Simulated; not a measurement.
# ZnPr, r2SCAN: a self-consistent calculation at fixed positions

Program: an electronic-structure code (development build), plane waves with its own PAW datasets. The cell is strained, with displaced atoms. It was generated, and needn't be a real material.

## Input

Lengths are in Å, energies in eV and positions fractional. Keys for the starting density, mixing and convergence are left out.

```yaml
crystal:
  lattice:
    - [3.745453, -0.003303, 0.000239]
    - [-0.003303, 3.744253, 0.002755]
    - [0.000239, 0.002755, 3.739932]
  symmetry: { detect: false, time_reversal: true }
  atoms:
    - { symbol: Zn, position: [0.022458, 0.990609, 0.020053] }
    - { symbol: Pr, position: [0.481731, 0.453159, 0.521697], spin: 2.0 }
kpoints:
  mp_grid: { grid: [5, 5, 5], shift: [0.0, 0.5, 0.0] }
magnetization:
  spin_polarized: true
scf:
  occupations: { method: fermi_dirac }
  lower_state_search: "off"
hamiltonian:
  pseudopotentials: { kind: paw }
  xc: r2scan
basis:
  ecutwfc: 500
```

## Result

- Free energy: -10275.0015 eV per cell, -5137.5007 eV per atom (its zero depends on the PAW datasets)
- Energy extrapolated to zero smearing: -10274.9619 eV per cell
- Valence electrons: 25
- k-points at the start of the run: 63
- Spin: collinear
- Total spin moment of the cell: about 2.7 μB

Electrons near each atom are the smooth valence density's integral over a sphere (radii in Å: Zn 1.40, Pr 1.40). The spheres may overlap, only waves up to 11 Å⁻¹ are summed, and the values aren't ionic charges. The spin moments are the program's own, from other spheres that don't overlap.

| Atom | Electrons | Spin moment, μB |
|---|---|---|
| Zn 1 | 11.21 | 0.03 |
| Pr 2 | 10.43 | 2.33 |

Long-wave Fourier components of the smooth valence density, as its integral over the cell times exp(-iG·r), in electrons:

| h k l | d, Å | Re | Im |
|---|---|---|---|
| 1 0 0 | 3.745 | 2.13 | -2.19 |
| 0 1 0 | 3.744 | 2.46 | -1.58 |
| 0 0 1 | 3.740 | 2.17 | -0.20 |
| 1 -1 0 | 2.650 | 12.2 | -2.38 |
| 0 1 1 | 2.648 | 12.4 | 0.20 |
| 1 0 1 | 2.647 | 12.2 | -2.17 |
| 1 0 -1 | 2.646 | 12.3 | 1.02 |
| 1 1 0 | 2.646 | 12.0 | 1.18 |
| 0 1 -1 | 2.644 | 11.9 | 3.36 |
| 1 -1 -1 | 2.163 | 3.55 | -0.36 |
| 1 -1 1 | 2.161 | 3.38 | -1.17 |
| 1 1 1 | 2.161 | 3.54 | -2.24 |
| 1 1 -1 | 2.159 | 4.02 | -1.34 |
| 2 0 0 | 1.873 | 7.81 | -1.21 |

A later search on this cell and these settings reached a state 4.6 meV per atom lower, so the state above isn't the ground state. An open f shell has many self-consistent states, and a run often ends in a higher one.
